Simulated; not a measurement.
# Rb4P6, HSE06: a self-consistent calculation at fixed positions

Program: an electronic-structure code (development build), plane waves with its own PAW datasets. The cell is strained, with displaced atoms. It was generated, and needn't be a real material.

## Input

Lengths are in Å, energies in eV and positions fractional. Keys for the starting density, mixing and convergence are left out.

```yaml
crystal:
  lattice:
    - [-4.679077, -0.045231, 4.27299]
    - [4.956338, 0.064412, 4.56967]
    - [0.221815, 7.293623, 4.436902]
  atoms:
    - { symbol: Rb, position: [0.715805, 0.280473, 0.996873] }
    - { symbol: Rb, position: [0.287334, 0.724375, 0.990154] }
    - { symbol: Rb, position: [0.746002, 0.248828, 0.500149] }
    - { symbol: Rb, position: [0.243034, 0.740645, 0.510487] }
    - { symbol: P, position: [0.140095, 0.136228, 0.139081] }
    - { symbol: P, position: [0.293223, 0.284092, 0.853226] }
    - { symbol: P, position: [0.869045, 0.867312, 0.84924] }
    - { symbol: P, position: [0.715723, 0.716324, 0.146315] }
    - { symbol: P, position: [0.851759, 0.845239, 0.296246] }
    - { symbol: P, position: [0.139716, 0.13949, 0.712521] }
kpoints:
  mp_grid: { grid: [2, 2, 2], shift: [0, 0, 0] }
magnetization:
  spin_polarized: false
scf:
  occupations: { method: fermi_dirac }
hamiltonian:
  pseudopotentials: { kind: paw }
  xc: hse06
basis:
  ecutwfc: 420
```

## Result

The hybrid ran on the mesh above. Its free energy and density were then corrected to a 3×3×3 mesh, by adding the change that a PBE run showed between the two meshes.

- Free energy: -17620.4912 eV per cell, -1762.0491 eV per atom (its zero depends on the PAW datasets)
- Valence electrons: 66
- k-points at the start of the run: 8
- Spin: not polarised

Electrons near each atom are the smooth valence density's integral over a sphere (radii in Å: Rb 1.40, P 1.39). The spheres may overlap, only waves up to 11 Å⁻¹ are summed, and the values aren't ionic charges.

| Atom | Electrons |
|---|---|
| Rb 1 | 7.49 |
| Rb 2 | 7.49 |
| Rb 3 | 7.46 |
| Rb 4 | 7.46 |
| P 5 | 4.79 |
| P 6 | 4.78 |
| P 7 | 4.85 |
| P 8 | 4.74 |
| P 9 | 4.70 |
| P 10 | 4.81 |

Long-wave Fourier components of the smooth valence density, as its integral over the cell times exp(-iG·r), in electrons:

| h k l | d, Å | Re | Im |
|---|---|---|---|
| 0 0 1 | 7.283 | 8.26 | 1.36 |
| 0 1 1 | 6.141 | 5.72 | 0.01 |
| 0 1 0 | 6.057 | 5.49 | 0.17 |
| 1 0 0 | 5.819 | 5.04 | 0.04 |
| 1 0 1 | 5.766 | 5.47 | -0.21 |
| 1 -1 0 | 4.810 | -3.97 | -0.53 |
| 1 1 1 | 4.415 | -4.99 | 0.25 |
| 1 -1 -1 | 4.056 | 6.29 | 0.46 |
| 1 -1 1 | 3.972 | 5.95 | -0.78 |
| 0 1 2 | 3.969 | -6.64 | -0.44 |
| 0 1 -1 | 3.901 | -5.73 | -0.52 |
| 1 0 -1 | 3.872 | -7.76 | -0.39 |
| 1 0 2 | 3.825 | -7.01 | -0.33 |
| 1 1 2 | 3.781 | 13.6 | 0.46 |

This state isn't known to be the ground state.
